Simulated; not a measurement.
# Dy2O3, LDA +U with spin-orbit coupling: a self-consistent calculation at fixed positions

Program: an electronic-structure code (development build), plane waves with its own PAW datasets. The cell is a known structure type with other elements put in, at an estimated volume. It was generated, and needn't be a real material.

## Input

Lengths are in Å, energies in eV and positions fractional. Keys for the starting density, mixing and convergence are left out.

```yaml
crystal:
  lattice:
    - [3.755339, 0.0, 0.0]
    - [-1.87767, 3.252219, 0.0]
    - [0.0, 0.0, 5.848009]
  atoms:
    - { symbol: Dy, position: [0.3333, 0.6667, 0.25], spin: 5, spin_axis: [-0.79428, 0.54399, -0.27055] }
    - { symbol: Dy, position: [0.6667, 0.3333, 0.75], spin: 5, spin_axis: [-0.79428, 0.54399, -0.27055] }
    - { symbol: O, position: [0.25, 0.25, 0.0] }
    - { symbol: O, position: [0.75, 0.0, 0.0] }
    - { symbol: O, position: [0.0, 0.75, 0.0] }
kpoints:
  mp_grid: { grid: [6, 6, 3], shift: [0.0, 0.0, 0.0] }
magnetization:
  noncollinear: true
  spin_orbit: true
scf:
  occupations: { method: fermi_dirac }
hamiltonian:
  pseudopotentials: { kind: paw_fr }
  xc: lda
  hubbard:
    projectors: all-electron-ortho-atomic
    sites: [{ species: Dy, l: f, u_eff: 2.09 }]
basis:
  ecutwfc: 420
```

## Result

- Free energy: -22463.7499 eV per cell, -4492.7500 eV per atom (its zero depends on the PAW datasets)
- Energy extrapolated to zero smearing: -22463.6882 eV per cell
- Valence electrons: 58
- k-points at the start of the run: 108
- Spin: spinor wavefunctions
- Total spin moment of the cell: about (-6.9, 4.0, -4.1) μB

Electrons near each atom are the smooth valence density's integral over a sphere (radii in Å: Dy 1.40, O 0.95). The spheres may overlap, only waves up to 11 Å⁻¹ are summed, and the values aren't ionic charges. The spin moments are the program's own, under a smooth weight round each atom that overlaps its neighbours', so an atom can show some of a neighbour's spin and they needn't add up to the total.

| Atom | Electrons | Spin moment (x, y, z), μB |
|---|---|---|
| Dy 1 | 18.37 | -2.62, 3.13, -1.98 |
| Dy 2 | 18.37 | -4.02, 0.70, -1.98 |
| O 3 | 5.82 | -0.15, 0.09, -0.09 |
| O 4 | 5.82 | -0.15, 0.08, -0.09 |
| O 5 | 5.82 | -0.15, 0.09, -0.09 |

Eigenvalues of the Hubbard occupation matrices (spin and orbital together):

- Dy 1 4f: 0.01 0.03 0.04 0.06 0.15 0.98 0.99 0.99 0.99 1.00 1.00 1.00 1.00 1.00
- Dy 2 4f: 0.01 0.03 0.04 0.06 0.15 0.98 0.99 0.99 0.99 1.00 1.00 1.00 1.00 1.00

Long-wave Fourier components of the smooth valence density, as its integral over the cell times exp(-iG·r), in electrons:

| h k l | d, Å | Re | Im |
|---|---|---|---|
| 0 0 1 | 5.848 | 16.6 | 0.00 |
| 1 -1 0 | 3.252 | -8.85 | 0.00 |
| 0 1 0 | 3.252 | -8.84 | 0.01 |
| 1 0 0 | 3.252 | -8.84 | 0.01 |
| 0 0 2 | 2.924 | -11.6 | 0.00 |
| 1 -1 1 | 2.842 | 25.0 | 0.00 |
| 1 -1 -1 | 2.842 | -17.0 | 0.00 |
| 0 1 1 | 2.842 | 25.0 | 0.00 |
| 0 1 -1 | 2.842 | -17.0 | -0.01 |
| 1 0 1 | 2.842 | -17.0 | -0.01 |
| 1 0 -1 | 2.842 | 25.0 | 0.00 |
| 1 -1 2 | 2.174 | 12.6 | 0.00 |
| 1 -1 -2 | 2.174 | 12.7 | 0.00 |
| 0 1 2 | 2.174 | 12.6 | 0.00 |

This state isn't known to be the ground state. An open f shell has many self-consistent states, and a run often ends in a higher one.
